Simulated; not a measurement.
# S8Tl4Au2P2, a composed functional: a self-consistent calculation at fixed positions

Program: an electronic-structure code (development build), plane waves with its own PAW datasets. The cell is strained, with displaced atoms. It was generated, and needn't be a real material.

## Input

Lengths are in Å, energies in eV and positions fractional. Keys for the starting density, mixing and convergence are left out.

```yaml
crystal:
  lattice:
    - [6.430364, -0.014465, -0.027195]
    - [-0.014935, 6.69068, -0.010774]
    - [-0.651549, -0.013439, 9.398132]
  atoms:
    - { symbol: S, position: [0.863217, 0.481423, 0.232731] }
    - { symbol: S, position: [0.13001, 0.988513, 0.769622] }
    - { symbol: S, position: [0.145331, 0.538537, 0.787906] }
    - { symbol: S, position: [0.870836, 0.974544, 0.243362] }
    - { symbol: Tl, position: [0.413693, 0.212941, 0.133901] }
    - { symbol: Tl, position: [0.580186, 0.759769, 0.853587] }
    - { symbol: S, position: [0.307465, 0.237628, 0.497601] }
    - { symbol: S, position: [0.699617, 0.745622, 0.479574] }
    - { symbol: Au, position: [0.986428, 0.519244, 0.010868] }
    - { symbol: Au, position: [0.019389, 0.011821, 0.014001] }
    - { symbol: P, position: [0.256278, 0.264876, 0.743242] }
    - { symbol: P, position: [0.748209, 0.729515, 0.273725] }
    - { symbol: Tl, position: [0.78774, 0.312295, 0.549866] }
    - { symbol: Tl, position: [0.172384, 0.779017, 0.444551] }
    - { symbol: S, position: [0.59331, 0.259292, 0.818985] }
    - { symbol: S, position: [0.42777, 0.767317, 0.149655] }
kpoints:
  mp_grid: { grid: [3, 3, 2], shift: [0.5, 0.5, 0.5] }
magnetization:
  spin_polarized: false
scf:
  occupations: { method: fermi_dirac }
  lower_state_search: "off"
hamiltonian:
  pseudopotentials: { kind: paw }
  xc: { exchange: r2scan, correlation: pbe }
basis:
  ecutwfc: 500
```

## Result

- Free energy: -80919.2091 eV per cell, -5057.4506 eV per atom (its zero depends on the PAW datasets)
- Energy extrapolated to zero smearing: -80919.2084 eV per cell
- Valence electrons: 148
- k-points at the start of the run: 9
- Spin: not polarised

Electrons near each atom are the smooth valence density's integral over a sphere (radii in Å: S 1.32, Tl 1.40, Au 1.40, P 1.39). The spheres may overlap, only waves up to 11 Å⁻¹ are summed, and the values aren't ionic charges.

| Atom | Electrons |
|---|---|
| S 1 | 5.78 |
| S 2 | 5.46 |
| S 3 | 5.52 |
| S 4 | 5.77 |
| Tl 5 | 11.14 |
| Tl 6 | 11.13 |
| S 7 | 5.18 |
| S 8 | 5.51 |
| Au 9 | 17.86 |
| Au 10 | 17.78 |
| P 11 | 5.08 |
| P 12 | 6.12 |
| Tl 13 | 11.17 |
| Tl 14 | 11.17 |
| S 15 | 5.28 |
| S 16 | 5.27 |

Long-wave Fourier components of the smooth valence density, as the integral over the cell of the density times exp(-iG·r), in electrons:

| h k l | d, Å | Re | Im |
|---|---|---|---|
| 0 0 1 | 9.395 | 24.8 | -3.00 |
| 0 1 0 | 6.691 | 0.83 | 3.53 |
| 1 0 0 | 6.413 | 23.0 | 0.46 |
| 1 0 -1 | 5.488 | 11.4 | 1.04 |
| 0 1 -1 | 5.458 | -1.91 | 4.36 |
| 0 1 1 | 5.442 | 8.35 | -3.10 |
| 1 0 1 | 5.125 | 16.5 | -7.53 |
| 0 0 2 | 4.698 | 24.3 | -1.76 |
| 1 -1 0 | 4.641 | -0.51 | -13.5 |
| 1 1 0 | 4.619 | -3.91 | -6.31 |
| 1 -1 -1 | 4.247 | 18.1 | 4.37 |
| 1 1 -1 | 4.239 | -18.7 | -3.29 |
| 1 -1 1 | 4.079 | 0.39 | 2.21 |
| 1 1 1 | 4.058 | -7.07 | 2.24 |

This state isn't known to be the ground state.
